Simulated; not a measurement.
# PbCl, a composed functional: a self-consistent calculation at fixed positions

Program: an electronic-structure code (development build), plane waves with its own PAW datasets. The cell is a known structure type with other elements put in, then strained and with its atoms displaced. It was generated, and needn't be a real material.

## Input

Lengths are in Å, energies in eV and positions fractional. Keys for the starting density, mixing and convergence are left out.

```yaml
crystal:
  lattice:
    - [4.065153, 0.077658, 0.048095]
    - [0.077658, 4.032118, -0.056611]
    - [0.048095, -0.056611, 4.005894]
  atoms:
    - { symbol: Pb, position: [0.981184, 0.969451, 0.916134] }
    - { symbol: Cl, position: [0.441822, 0.463296, 0.473447] }
kpoints:
  mp_grid: { grid: [5, 5, 5], shift: [0.5, 0.5, 0.0] }
magnetization:
  spin_polarized: false
scf:
  occupations: { method: gaussian, width: 0.1827 }
  lower_state_search: "off"
hamiltonian:
  pseudopotentials: { kind: paw }
  xc: { exchange: { slater: 0.88, b88: 0.12 }, correlation: pbe }
basis:
  ecutwfc: 420
```

## Result

- Free energy: -12591.6684 eV per cell, -6295.8342 eV per atom (its zero depends on the PAW datasets)
- Energy extrapolated to zero smearing: -12591.6478 eV per cell
- Valence electrons: 21
- k-points at the start of the run: 63
- Spin: not polarised

Electrons near each atom are the smooth valence density's integral over a sphere (radii in Å: Pb 1.40, Cl 1.28). The spheres may overlap, only waves up to 11 Å⁻¹ are summed, and the values aren't ionic charges.

| Atom | Electrons |
|---|---|
| Pb 1 | 11.72 |
| Cl 2 | 6.01 |

Long-wave Fourier components of the smooth valence density, as its integral over the cell times exp(-iG·r), in electrons:

| h k l | d, Å | Re | Im |
|---|---|---|---|
| 1 0 0 | 4.062 | 4.92 | -0.60 |
| 0 1 0 | 4.029 | 4.60 | 0.71 |
| 0 0 1 | 4.004 | 3.41 | 3.93 |
| 1 1 0 | 2.918 | 9.58 | 4.05 |
| 1 0 1 | 2.887 | 8.47 | 5.92 |
| 0 1 -1 | 2.882 | 9.92 | -2.12 |
| 1 0 -1 | 2.817 | 9.41 | -2.12 |
| 1 -1 0 | 2.806 | 9.97 | -0.08 |
| 0 1 1 | 2.800 | 8.03 | 5.72 |
| 1 1 -1 | 2.362 | 3.50 | -2.10 |
| 1 1 1 | 2.354 | 2.18 | 2.66 |
| 1 -1 1 | 2.339 | 2.95 | 1.79 |
| 1 -1 -1 | 2.259 | 2.42 | -2.91 |
| 2 0 0 | 2.031 | 5.36 | 1.99 |

This state isn't known to be the ground state.
